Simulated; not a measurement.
# Zn4Ag2Au2, RPBE with spin-orbit coupling: a self-consistent calculation at fixed positions

Program: an electronic-structure code (development build), plane waves with its own PAW datasets. The cell is strained, with displaced atoms. It was generated, and needn't be a real material.

## Input

Lengths are in Å, energies in eV and positions fractional. Keys for the starting density, mixing and convergence are left out.

```yaml
crystal:
  lattice:
    - [-3.164821, 6.374699, 3.183801]
    - [2.978338, -0.028727, 3.054771]
    - [2.979342, 3.109475, -0.029731]
  atoms:
    - { symbol: Zn, position: [0.137323, 0.362919, 0.196599] }
    - { symbol: Zn, position: [0.640861, 0.870054, 0.23789] }
    - { symbol: Zn, position: [0.350934, 0.08843, 0.808129] }
    - { symbol: Zn, position: [0.880423, 0.641431, 0.765139] }
    - { symbol: Ag, position: [0.97908, 0.977702, 0.047432] }
    - { symbol: Ag, position: [0.449058, 0.500573, 0.051343] }
    - { symbol: Au, position: [0.262841, 0.760384, 0.438066] }
    - { symbol: Au, position: [0.737284, 0.298008, 0.430256] }
kpoints:
  mp_grid: { grid: [3, 5, 5], shift: [0.0, 0.0, 0.0] }
magnetization:
  noncollinear: true
  spin_orbit: true
scf:
  occupations: { method: fermi_dirac }
hamiltonian:
  pseudopotentials: { kind: paw_fr }
  xc: rpbe
basis:
  ecutwfc: 420
```

## Result

- Free energy: -54899.7990 eV per cell, -6862.4749 eV per atom (its zero depends on the PAW datasets)
- Energy extrapolated to zero smearing: -54899.7621 eV per cell
- Valence electrons: 124
- k-points at the start of the run: 38
- Spin: spinor wavefunctions, with every site's spin moment under 0.01 μB

Electrons near each atom are the smooth valence density's integral over a sphere (radii in Å: Zn 1.40, Ag 1.40, Au 1.40). The spheres may overlap, only waves up to 11 Å⁻¹ are summed, and the values aren't ionic charges.

| Atom | Electrons |
|---|---|
| Zn 1 | 11.66 |
| Zn 2 | 11.58 |
| Zn 3 | 11.79 |
| Zn 4 | 11.53 |
| Ag 5 | 18.36 |
| Ag 6 | 18.42 |
| Au 7 | 18.19 |
| Au 8 | 18.05 |

Long-wave Fourier components of the smooth valence density, as its integral over the cell times exp(-iG·r), in electrons:

| h k l | d, Å | Re | Im |
|---|---|---|---|
| 1 0 0 | 7.314 | -0.32 | -4.43 |
| 1 0 1 | 3.752 | 3.87 | -3.31 |
| 0 1 0 | 3.705 | -0.96 | 4.70 |
| 2 0 0 | 3.657 | -7.03 | 12.1 |
| 0 1 1 | 3.614 | 1.29 | 0.95 |
| 0 0 1 | 3.559 | 10.2 | -19.5 |
| 1 -1 0 | 3.556 | 4.19 | -0.56 |
| 1 1 1 | 3.511 | -2.87 | -6.76 |
| 2 0 1 | 3.154 | 13.1 | 14.8 |
| 1 1 0 | 3.101 | 14.8 | 1.66 |
| 1 -1 -1 | 3.023 | 12.7 | 7.93 |
| 2 -1 0 | 2.855 | 8.22 | -4.93 |
| 2 1 1 | 2.851 | -2.81 | -2.67 |
| 1 0 -1 | 2.837 | 1.60 | -7.70 |

This state isn't known to be the ground state.
